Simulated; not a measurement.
# AuY, PBE: a self-consistent calculation at fixed positions

Program: an electronic-structure code (development build), plane waves with its own PAW datasets. The cell is a known structure type with other elements put in, then strained and with its atoms displaced. It was generated, and needn't be a real material.

## Input

Lengths are in Å, energies in eV and positions fractional. Keys for the starting density, mixing and convergence are left out.

```yaml
crystal:
  lattice:
    - [3.479009, -0.045513, -0.028033]
    - [-0.045513, 3.468521, -0.000876]
    - [-0.028033, -0.000876, 3.52941]
  atoms:
    - { symbol: Au, position: [0.933479, 0.022084, 0.972159] }
    - { symbol: "Y", position: [0.495174, 0.478764, 0.442516] }
kpoints:
  mp_grid: { grid: [5, 5, 5], shift: [0.5, 0.5, 0.0] }
magnetization:
  spin_polarized: false
scf:
  occupations: { method: fermi_dirac }
  lower_state_search: "off"
hamiltonian:
  pseudopotentials: { kind: paw }
  xc: pbe
basis:
  ecutwfc: 420
```

## Result

- Free energy: -16999.4836 eV per cell, -8499.7418 eV per atom (its zero depends on the PAW datasets)
- Energy extrapolated to zero smearing: -16999.4612 eV per cell
- Valence electrons: 30
- k-points at the start of the run: 63
- Spin: not polarised

Electrons near each atom are the smooth valence density's integral over a sphere (radii in Å: Au 1.40, Y 1.40). The spheres may overlap, only waves up to 11 Å⁻¹ are summed, and the values aren't ionic charges.

| Atom | Electrons |
|---|---|
| Au 1 | 18.00 |
| Y 2 | 8.98 |

Long-wave Fourier components of the smooth valence density, as its integral over the cell times exp(-iG·r), in electrons:

| h k l | d, Å | Re | Im |
|---|---|---|---|
| 0 0 1 | 3.529 | 7.31 | 0.10 |
| 1 0 0 | 3.478 | 5.91 | 5.20 |
| 0 1 0 | 3.468 | 6.98 | -2.66 |
| 1 0 -1 | 2.497 | 13.2 | 0.99 |
| 1 -1 0 | 2.488 | 12.2 | 4.67 |
| 0 1 -1 | 2.474 | 13.0 | -3.86 |
| 0 1 1 | 2.472 | 13.1 | 2.26 |
| 1 0 1 | 2.458 | 11.6 | 6.83 |
| 1 1 0 | 2.424 | 12.8 | 3.21 |
| 1 -1 -1 | 2.044 | 3.95 | 4.04 |
| 1 -1 1 | 2.023 | 2.39 | 3.97 |
| 1 1 -1 | 2.009 | 4.08 | 1.30 |
| 1 1 1 | 1.987 | 3.69 | 1.58 |
| 0 0 2 | 1.764 | 6.77 | 3.26 |

This state isn't known to be the ground state.
